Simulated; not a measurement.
# K2Cl2O8, r2SCAN: a self-consistent calculation at fixed positions

Program: an electronic-structure code (development build), plane waves with its own PAW datasets. The cell is a slab in vacuum. It was generated, and needn't be a real material.

## Input

Lengths are in Å, energies in eV and positions fractional. Keys for the starting density, mixing and convergence are left out.

```yaml
crystal:
  lattice:
    - [5.259588, 0.0, 0.0]
    - [2.545282, 4.657852, 0.0]
    - [0.0, 0.0, 17.836316]
  atoms:
    - { symbol: K, position: [0.560144, 0.565424, 0.047591] }
    - { symbol: K, position: [0.897599, 0.881094, 0.291252] }
    - { symbol: Cl, position: [0.215736, 0.232425, 0.164031] }
    - { symbol: Cl, position: [0.561656, 0.54989, 0.40926] }
    - { symbol: O, position: [0.393737, 0.41212, 0.197204] }
    - { symbol: O, position: [0.705263, 0.723778, 0.438652] }
    - { symbol: O, position: [0.380806, 0.88532, 0.192659] }
    - { symbol: O, position: [0.719373, 0.219594, 0.440252] }
    - { symbol: O, position: [0.903731, 0.395179, 0.197274] }
    - { symbol: O, position: [0.197298, 0.718404, 0.437402] }
    - { symbol: O, position: [0.249419, 0.20968, 0.073922] }
    - { symbol: O, position: [0.545319, 0.564823, 0.319475] }
kpoints:
  mp_grid: { grid: [4, 4, 1], shift: [0.0, 0.0, 0.0] }
magnetization:
  spin_polarized: false
scf:
  occupations: { method: fermi_dirac }
  lower_state_search: "off"
hamiltonian:
  pseudopotentials: { kind: paw }
  xc: r2scan
basis:
  ecutwfc: 500
```

## Result

- Free energy: -9780.9631 eV per cell, -815.0803 eV per atom (its zero depends on the PAW datasets)
- Energy extrapolated to zero smearing: -9780.9288 eV per cell
- Valence electrons: 80
- k-points at the start of the run: 10
- Spin: not polarised

Electrons near each atom are the smooth valence density's integral over a sphere (radii in Å: K 1.40, Cl 1.28, O 0.95). The spheres may overlap, only waves up to 11 Å⁻¹ are summed, and the values aren't ionic charges.

| Atom | Electrons |
|---|---|
| K 1 | 7.78 |
| K 2 | 7.78 |
| Cl 3 | 7.93 |
| Cl 4 | 8.10 |
| O 5 | 5.51 |
| O 6 | 5.71 |
| O 7 | 5.54 |
| O 8 | 5.58 |
| O 9 | 5.69 |
| O 10 | 5.46 |
| O 11 | 5.69 |
| O 12 | 5.69 |

Long-wave Fourier components of the smooth valence density, as its integral over the cell times exp(-iG·r), in electrons:

| h k l | d, Å | Re | Im |
|---|---|---|---|
| 0 0 1 | 17.836 | -4.26 | -52.3 |
| 0 0 2 | 8.918 | -1.99 | 0.39 |
| 0 0 3 | 5.945 | -9.84 | -17.0 |
| 0 1 0 | 4.658 | -14.4 | 3.54 |
| 1 0 0 | 4.615 | -13.8 | 0.95 |
| 1 1 0 | 4.544 | 8.28 | -10.3 |
| 0 1 1 | 4.507 | 0.81 | -5.58 |
| 0 1 -1 | 4.507 | -1.58 | -20.9 |
| 1 0 1 | 4.468 | -2.78 | -7.59 |
| 1 0 -1 | 4.468 | -0.37 | -20.6 |
| 0 0 4 | 4.459 | 1.45 | 16.3 |
| 1 1 1 | 4.404 | -17.5 | -11.7 |
| 1 1 -1 | 4.404 | -6.20 | -4.67 |
| 0 1 2 | 4.129 | -20.1 | 0.76 |

This state isn't known to be the ground state.
